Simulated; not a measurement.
# Sr2Si2F8, r2SCAN: a self-consistent calculation at fixed positions

Program: an electronic-structure code (development build), plane waves with its own PAW datasets. The cell is a known structure type with other elements put in, at an estimated volume. It was generated, and needn't be a real material.

## Input

Lengths are in Å, energies in eV and positions fractional. Keys for the starting density, mixing and convergence are left out.

```yaml
crystal:
  lattice:
    - [4.133126, 0.0, 0.0]
    - [2.066563, -7.164087, 0.0]
    - [0.0, 0.0, -5.750015]
  atoms:
    - { symbol: Sr, position: [0.85259, 0.29482, 0.537] }
    - { symbol: Sr, position: [0.14741, 0.70518, 0.037] }
    - { symbol: Si, position: [0.41304, 0.17392, 0.0] }
    - { symbol: Si, position: [0.58696, 0.82608, 0.5] }
    - { symbol: F, position: [0.3022, 0.3956, 0.7996] }
    - { symbol: F, position: [0.6978, 0.6044, 0.2996] }
    - { symbol: F, position: [0.3336, 0.3328, 0.2708] }
    - { symbol: F, position: [0.6664, 0.6672, 0.7708] }
    - { symbol: F, position: [0.4712, 0.0576, 0.6744] }
    - { symbol: F, position: [0.5288, 0.9424, 0.1744] }
    - { symbol: F, position: [0.9193, 0.1614, 0.9915] }
    - { symbol: F, position: [0.0807, 0.8386, 0.4915] }
kpoints:
  mp_grid: { grid: [5, 3, 3], shift: [0.0, 0.0, 0.5] }
magnetization:
  spin_polarized: false
scf:
  occupations: { method: fermi_dirac, width: 0.0447 }
  lower_state_search: "off"
hamiltonian:
  pseudopotentials: { kind: paw }
  xc: r2scan
basis:
  ecutwfc: 500
```

## Result

- Free energy: -14876.1782 eV per cell, -1239.6815 eV per atom (its zero depends on the PAW datasets)
- Energy extrapolated to zero smearing: -14876.1782 eV per cell
- Valence electrons: 84
- k-points at the start of the run: 16
- Spin: not polarised

Electrons near each atom are the smooth valence density's integral over a sphere (radii in Å: Sr 1.40, Si 1.40, F 0.96). The spheres may overlap, only waves up to 11 Å⁻¹ are summed, and the values aren't ionic charges.

| Atom | Electrons |
|---|---|
| Sr 1 | 7.93 |
| Sr 2 | 7.93 |
| Si 3 | 3.82 |
| Si 4 | 3.82 |
| F 5 | 6.76 |
| F 6 | 6.76 |
| F 7 | 6.76 |
| F 8 | 6.76 |
| F 9 | 6.78 |
| F 10 | 6.78 |
| F 11 | 6.74 |
| F 12 | 6.74 |

Long-wave Fourier components of the smooth valence density, as its integral over the cell times exp(-iG·r), in electrons:

| h k l | d, Å | Re | Im |
|---|---|---|---|
| 0 1 0 | 7.164 | 0.54 | 0.00 |
| 0 1 1 | 4.484 | 3.98 | -1.09 |
| 0 1 -1 | 4.484 | -3.98 | -1.09 |
| 1 0 0 | 3.971 | -7.29 | 0.00 |
| 1 1 0 | 3.971 | -7.29 | 0.00 |
| 0 2 0 | 3.582 | -10.4 | 0.00 |
| 1 0 1 | 3.268 | 0.20 | -4.64 |
| 1 0 -1 | 3.268 | -0.20 | -4.64 |
| 1 1 1 | 3.268 | -0.20 | 4.64 |
| 1 1 -1 | 3.268 | 0.20 | 4.64 |
| 1 2 0 | 3.125 | 2.64 | 0.00 |
| 1 -1 0 | 3.125 | 2.64 | 0.00 |
| 0 2 1 | 3.040 | 5.27 | -11.2 |
| 0 2 -1 | 3.040 | -5.27 | -11.2 |

This state isn't known to be the ground state.
